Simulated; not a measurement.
# Li2Mn2V2O8, PBE: a self-consistent calculation at fixed positions

Program: an electronic-structure code (development build), plane waves with its own PAW datasets. The cell is disordered. It was generated, and needn't be a real material.

## Input

Lengths are in Å, energies in eV and positions fractional. Keys for the starting density, mixing and convergence are left out.

```yaml
crystal:
  lattice:
    - [5.359443, -0.401397, 0.816425]
    - [0.644284, 5.388108, -0.766045]
    - [0.28913, 0.12648, 6.245271]
  atoms:
    - { symbol: Li, position: [0.716518, 0.536977, 0.005293] }
    - { symbol: Li, position: [0.373731, 0.292459, 0.252458] }
    - { symbol: Mn, position: [0.792953, 0.02942, 0.012785] }
    - { symbol: Mn, position: [0.230938, 0.710486, 0.008496] }
    - { symbol: V, position: [0.311722, 0.859524, 0.469713] }
    - { symbol: V, position: [0.786612, 0.212863, 0.600679] }
    - { symbol: O, position: [0.623412, 0.530314, 0.42561] }
    - { symbol: O, position: [0.901546, 0.357663, 0.244391] }
    - { symbol: O, position: [0.137973, 0.256275, 0.857301] }
    - { symbol: O, position: [0.052808, 0.046241, 0.258471] }
    - { symbol: O, position: [0.532487, 0.900701, 0.771379] }
    - { symbol: O, position: [0.215793, 0.418797, 0.610045] }
    - { symbol: O, position: [0.984871, 0.708478, 0.740155] }
    - { symbol: O, position: [0.931919, 0.642109, 0.4465] }
kpoints:
  mp_grid: { grid: [4, 4, 3], shift: [0.0, 0.5, 0.5] }
magnetization:
  spin_polarized: false
scf:
  occupations: { method: gaussian, width: 0.0283 }
  lower_state_search: "off"
hamiltonian:
  pseudopotentials: { kind: paw }
  xc: pbe
basis:
  ecutwfc: 420
```

## Result

- Free energy: -18543.9508 eV per cell, -1324.5679 eV per atom (its zero depends on the PAW datasets)
- Energy extrapolated to zero smearing: -18543.9450 eV per cell
- Valence electrons: 110
- k-points at the start of the run: 24
- Spin: not polarised

Electrons near each atom are the smooth valence density's integral over a sphere (radii in Å: Li 1.40, Mn 1.40, V 1.40, O 0.95). The spheres may overlap, only waves up to 11 Å⁻¹ are summed, and the values aren't ionic charges.

| Atom | Electrons |
|---|---|
| Li 1 | 2.69 |
| Li 2 | 2.71 |
| Mn 3 | 14.00 |
| Mn 4 | 13.82 |
| V 5 | 11.47 |
| V 6 | 11.43 |
| O 7 | 5.38 |
| O 8 | 5.37 |
| O 9 | 5.31 |
| O 10 | 5.44 |
| O 11 | 5.40 |
| O 12 | 5.31 |
| O 13 | 5.37 |
| O 14 | 5.31 |

Long-wave Fourier components of the smooth valence density, as its integral over the cell times exp(-iG·r), in electrons:

| h k l | d, Å | Re | Im |
|---|---|---|---|
| 0 0 1 | 6.089 | -1.59 | 3.71 |
| 0 1 0 | 5.439 | 7.35 | 6.17 |
| 1 0 0 | 5.327 | 16.5 | 0.32 |
| 1 0 1 | 4.472 | 4.80 | -2.65 |
| 0 1 -1 | 4.324 | 10.4 | 2.97 |
| 1 1 0 | 3.896 | 17.8 | -0.32 |
| 0 1 1 | 3.833 | 9.19 | 5.62 |
| 1 -1 0 | 3.722 | -21.0 | 12.1 |
| 1 0 -1 | 3.666 | 5.17 | 1.70 |
| 1 -1 1 | 3.543 | -5.27 | 9.76 |
| 1 1 1 | 3.372 | -4.96 | 6.06 |
| 1 1 -1 | 3.198 | 14.0 | 24.7 |
| 0 0 2 | 3.045 | 19.2 | -0.45 |
| 1 -1 -1 | 2.903 | 10.6 | 20.1 |

This state isn't known to be the ground state.
